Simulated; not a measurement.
# Mg2BaSi2, r2SCAN: a self-consistent calculation at fixed positions

Program: an electronic-structure code (development build), plane waves with its own PAW datasets. The cell is a crystal's, with a point defect. It was generated, and needn't be a real material.

## Input

Lengths are in Å, energies in eV and positions fractional. Keys for the starting density, mixing and convergence are left out.

```yaml
crystal:
  lattice:
    - [0.04481, 4.880062, -0.055913]
    - [4.65049, 0.04481, -0.029609]
    - [2.382958, 2.529111, -5.620811]
  atoms:
    - { symbol: Mg, position: [0.991549, 0.991137, 0.011449] }
    - { symbol: Ba, position: [0.747419, 0.245636, 0.515755] }
    - { symbol: Mg, position: [0.258103, 0.750335, 0.496227] }
    - { symbol: Si, position: [0.391754, 0.395463, 0.231072] }
    - { symbol: Si, position: [0.620494, 0.604798, 0.76595] }
kpoints:
  mp_grid: { grid: [4, 4, 3], shift: [0.5, 0.0, 0.5] }
magnetization:
  spin_polarized: false
scf:
  occupations: { method: gaussian, width: 0.0125 }
  lower_state_search: "off"
hamiltonian:
  pseudopotentials: { kind: paw }
  xc: r2scan
basis:
  ecutwfc: 500
```

## Result

- Free energy: -11092.6504 eV per cell, -2218.5301 eV per atom (its zero depends on the PAW datasets)
- Energy extrapolated to zero smearing: -11092.6502 eV per cell
- Valence electrons: 38
- k-points at the start of the run: 24
- Spin: not polarised

Electrons near each atom are the smooth valence density's integral over a sphere (radii in Å: Mg 1.40, Ba 1.40, Si 1.40). The spheres may overlap, only waves up to 11 Å⁻¹ are summed, and the values aren't ionic charges.

| Atom | Electrons |
|---|---|
| Mg 1 | 8.62 |
| Ba 2 | 7.67 |
| Mg 3 | 8.93 |
| Si 4 | 3.17 |
| Si 5 | 3.24 |

Long-wave Fourier components of the smooth valence density, as the integral over the cell of the density times exp(-iG·r), in electrons:

| h k l | d, Å | Re | Im |
|---|---|---|---|
| 0 0 1 | 5.577 | -6.54 | -0.16 |
| 1 0 1 | 4.508 | 4.47 | 2.23 |
| 1 0 0 | 4.432 | 4.16 | -1.75 |
| 0 1 1 | 4.311 | 5.60 | -2.60 |
| 0 1 0 | 4.273 | 4.70 | 2.90 |
| 1 1 1 | 3.397 | -1.36 | 0.63 |
| 1 -1 0 | 3.335 | -1.37 | 0.27 |
| 1 0 2 | 2.991 | 8.91 | -4.36 |
| 1 1 2 | 2.934 | 17.1 | -0.77 |
| 1 0 -1 | 2.924 | 8.98 | 4.52 |
| 0 1 2 | 2.921 | 7.44 | 3.20 |
| 0 1 -1 | 2.886 | 7.32 | -2.93 |
| 1 -1 1 | 2.871 | 17.1 | -1.05 |
| 1 1 0 | 2.869 | 17.1 | 0.50 |

This state isn't known to be the ground state.
